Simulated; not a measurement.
# Ni2O8Cr4, PBE +U: a self-consistent calculation at fixed positions

Program: an electronic-structure code (development build), plane waves with its own PAW datasets. The cell is a known structure type with other elements put in, at an estimated volume. It was generated, and needn't be a real material.

## Input

Lengths are in Å, energies in eV and positions fractional. Keys for the starting density, mixing and convergence are left out.

```yaml
crystal:
  lattice:
    - [0.0, 4.0158732, 4.0158732]
    - [4.0158732, 0.0, 4.0158732]
    - [4.0158732, 4.0158732, 0.0]
  atoms:
    - { symbol: Ni, position: [0.0, 0.0, 0.0] }
    - { symbol: Ni, position: [0.25, 0.25, 0.25] }
    - { symbol: O, position: [0.382, 0.382, 0.382] }
    - { symbol: O, position: [0.396, 0.868, 0.868] }
    - { symbol: O, position: [0.382, 0.382, 0.854] }
    - { symbol: O, position: [0.868, 0.396, 0.868] }
    - { symbol: O, position: [0.854, 0.382, 0.382] }
    - { symbol: O, position: [0.868, 0.868, 0.868] }
    - { symbol: O, position: [0.382, 0.854, 0.382] }
    - { symbol: O, position: [0.868, 0.868, 0.396] }
    - { symbol: Cr, position: [0.625, 0.625, 0.625] }
    - { symbol: Cr, position: [0.125, 0.625, 0.625] }
    - { symbol: Cr, position: [0.625, 0.625, 0.125] }
    - { symbol: Cr, position: [0.625, 0.125, 0.625] }
kpoints:
  mp_grid: { grid: [4, 4, 4], shift: [0.0, 0.0, 0.0] }
magnetization:
  spin_polarized: true
scf:
  occupations: { method: tetrahedron }
hamiltonian:
  pseudopotentials: { kind: paw }
  xc: pbe
  hubbard:
    projectors: all-electron-ortho-atomic
    sites:
      - { species: Cr, l: d, u_eff: 4.64 }
      - { species: Ni, l: d, u_eff: 3.66 }
basis:
  ecutwfc: 420
```

## Result

- Free energy: -29717.9706 eV per cell, -2122.7122 eV per atom (its zero depends on the PAW datasets)
- Valence electrons: 140
- k-points at the start of the run: 36 (the crystal's symmetry wasn't imposed)
- Spin: collinear
- Total spin moment of the cell: about 2.0 μB

Electrons near each atom are the smooth valence density's integral over a sphere (radii in Å: Ni 1.38, O 0.95, Cr 1.40). The spheres may overlap, only waves up to 11 Å⁻¹ are summed, and the values aren't ionic charges. The spin moments are the program's own, from other spheres that don't overlap.

| Atom | Electrons | Spin moment, μB |
|---|---|---|
| Ni 1 | 18.56 | -1.53 |
| Ni 2 | 18.56 | -1.53 |
| O 3 | 5.87 | -0.07 |
| O 4 | 5.87 | -0.06 |
| O 5 | 5.88 | -0.04 |
| O 6 | 5.87 | -0.06 |
| O 7 | 5.87 | -0.06 |
| O 8 | 5.88 | -0.03 |
| O 9 | 5.87 | -0.06 |
| O 10 | 5.87 | -0.07 |
| Cr 11 | 14.45 | 2.39 |
| Cr 12 | 14.46 | 2.40 |
| Cr 13 | 14.45 | -2.41 |
| Cr 14 | 14.46 | 2.40 |

Long-wave Fourier components of the smooth valence density, as its integral over the cell times exp(-iG·r), in electrons:

| h k l | d, Å | Re | Im |
|---|---|---|---|
| 0 0 1 | 4.637 | -2.58 | 2.57 |
| 0 1 0 | 4.637 | -2.53 | 2.53 |
| 1 0 0 | 4.637 | -2.53 | 2.53 |
| 1 1 1 | 4.637 | -2.56 | -2.58 |
| 1 1 0 | 4.016 | 0.00 | -0.04 |
| 0 1 -1 | 2.840 | 26.5 | 0.04 |
| 1 0 -1 | 2.840 | 26.5 | 0.04 |
| 1 1 2 | 2.840 | 26.4 | -0.08 |
| 1 2 1 | 2.840 | 26.4 | -0.05 |
| 1 -1 0 | 2.840 | 26.5 | 0.00 |
| 2 1 1 | 2.840 | 26.4 | -0.05 |
| 1 1 -1 | 2.422 | 22.9 | -22.8 |
| 1 2 0 | 2.422 | 22.7 | 22.7 |
| 2 1 0 | 2.422 | 22.7 | 22.7 |

This state isn't known to be the ground state.
